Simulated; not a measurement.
# Cs2PSb2, r2SCAN: a self-consistent calculation at fixed positions

Program: an electronic-structure code (development build), plane waves with its own PAW datasets. The cell is a known structure type with other elements put in, at an estimated volume. It was generated, and needn't be a real material.

## Input

Lengths are in Å, energies in eV and positions fractional. Keys for the starting density, mixing and convergence are left out.

```yaml
crystal:
  lattice:
    - [5.135684, 0.0, 0.0]
    - [-2.567842, 4.447634, 0.0]
    - [0.0, 0.0, 8.631557]
  atoms:
    - { symbol: Cs, position: [0.3333, 0.6667, 0.6307] }
    - { symbol: Cs, position: [0.6667, 0.3333, 0.3693] }
    - { symbol: P, position: [0.0, 0.0, 0.0] }
    - { symbol: Sb, position: [0.3333, 0.6667, 0.2571] }
    - { symbol: Sb, position: [0.6667, 0.3333, 0.7429] }
kpoints:
  mp_grid: { grid: [4, 4, 2], shift: [0.0, 0.0, 0.5] }
magnetization:
  spin_polarized: false
scf:
  occupations: { method: fermi_dirac }
  lower_state_search: "off"
hamiltonian:
  pseudopotentials: { kind: paw }
  xc: r2scan
basis:
  ecutwfc: 500
```

## Result

- Free energy: -25123.2350 eV per cell, -5024.6470 eV per atom (its zero depends on the PAW datasets)
- Energy extrapolated to zero smearing: -25123.1389 eV per cell
- Valence electrons: 53
- k-points at the start of the run: 10
- Spin: not polarised

Electrons near each atom are the smooth valence density's integral over a sphere (radii in Å: Cs 1.40, P 1.39, Sb 1.40). The spheres may overlap, only waves up to 11 Å⁻¹ are summed, and the values aren't ionic charges.

| Atom | Electrons |
|---|---|
| Cs 1 | 6.79 |
| Cs 2 | 6.79 |
| P 3 | 3.68 |
| Sb 4 | 13.06 |
| Sb 5 | 13.06 |

Long-wave Fourier components of the smooth valence density, as its integral over the cell times exp(-iG·r), in electrons:

| h k l | d, Å | Re | Im |
|---|---|---|---|
| 0 0 1 | 8.632 | -7.15 | 0.00 |
| 1 0 0 | 4.448 | -13.6 | 0.00 |
| 0 1 0 | 4.448 | -13.6 | 0.00 |
| 1 -1 0 | 4.448 | -13.7 | 0.00 |
| 0 0 2 | 4.316 | -20.3 | 0.00 |
| 1 0 1 | 3.954 | -6.58 | 0.00 |
| 1 0 -1 | 3.954 | 19.2 | 0.00 |
| 0 1 1 | 3.954 | 19.2 | 0.00 |
| 0 1 -1 | 3.954 | -6.58 | 0.00 |
| 1 -1 1 | 3.954 | 19.2 | 0.00 |
| 1 -1 -1 | 3.954 | -6.57 | 0.00 |
| 0 1 2 | 3.097 | 14.8 | 0.00 |
| 0 1 -2 | 3.097 | 6.94 | 0.00 |
| 1 0 2 | 3.097 | 6.94 | 0.00 |

This state isn't known to be the ground state.
